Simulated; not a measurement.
# BaF2, PBE: a self-consistent calculation at fixed positions

Program: an electronic-structure code (development build), plane waves with its own PAW datasets. The cell matches entry 9009004 of the Crystallography Open Database, at 1.030 times its volume per atom.

## Input

Lengths are in Å, energies in eV and positions fractional. Keys for the starting density, mixing and convergence are left out.

```yaml
crystal:
  lattice:
    - [0.0, 3.130473, 3.130473]
    - [3.130473, 0.0, 3.130473]
    - [3.130473, 3.130473, 0.0]
  atoms:
    - { symbol: Ba, position: [0.0, 0.0, 0.0] }
    - { symbol: F, position: [0.25, 0.25, 0.25] }
    - { symbol: F, position: [0.75, 0.75, 0.75] }
kpoints:
  mp_grid: { grid: [5, 5, 5], shift: [0.0, 0.0, 0.0] }
magnetization:
  spin_polarized: false
scf:
  occupations: { method: fermi_dirac }
  lower_state_search: "off"
hamiltonian:
  pseudopotentials: { kind: paw }
  xc: pbe
basis:
  ecutwfc: 420
```

## Result

- Free energy: -7572.4088 eV per cell, -2524.1363 eV per atom (its zero depends on the PAW datasets)
- Energy extrapolated to zero smearing: -7572.4088 eV per cell
- Valence electrons: 24
- k-points at the start of the run: 10
- Spin: not polarised

Electrons near each atom are the smooth valence density's integral over a sphere (radii in Å: Ba 1.40, F 0.96). The spheres may overlap, only waves up to 11 Å⁻¹ are summed, and the values aren't ionic charges.

| Atom | Electrons |
|---|---|
| Ba 1 | 7.35 |
| F 2 | 6.70 |
| F 3 | 6.70 |

Long-wave Fourier components of the smooth valence density, as its integral over the cell times exp(-iG·r), in electrons:

| h k l | d, Å | Re | Im |
|---|---|---|---|
| 0 0 1 | 3.615 | 4.67 | 0.00 |
| 0 1 0 | 3.615 | 4.67 | 0.00 |
| 1 0 0 | 3.615 | 4.67 | 0.00 |
| 1 1 1 | 3.615 | 4.67 | 0.00 |
| 0 1 1 | 3.131 | -7.66 | 0.00 |
| 1 0 1 | 3.131 | -7.66 | 0.00 |
| 1 1 0 | 3.131 | -7.66 | 0.00 |
| 0 1 -1 | 2.214 | 10.4 | 0.00 |
| 1 0 -1 | 2.214 | 10.4 | 0.00 |
| 1 1 2 | 2.214 | 10.4 | 0.00 |
| 1 2 1 | 2.214 | 10.4 | 0.00 |
| 1 -1 0 | 2.214 | 10.4 | 0.00 |
| 2 1 1 | 2.214 | 10.4 | 0.00 |
| 0 1 2 | 1.888 | 0.68 | 0.00 |

This state isn't known to be the ground state.
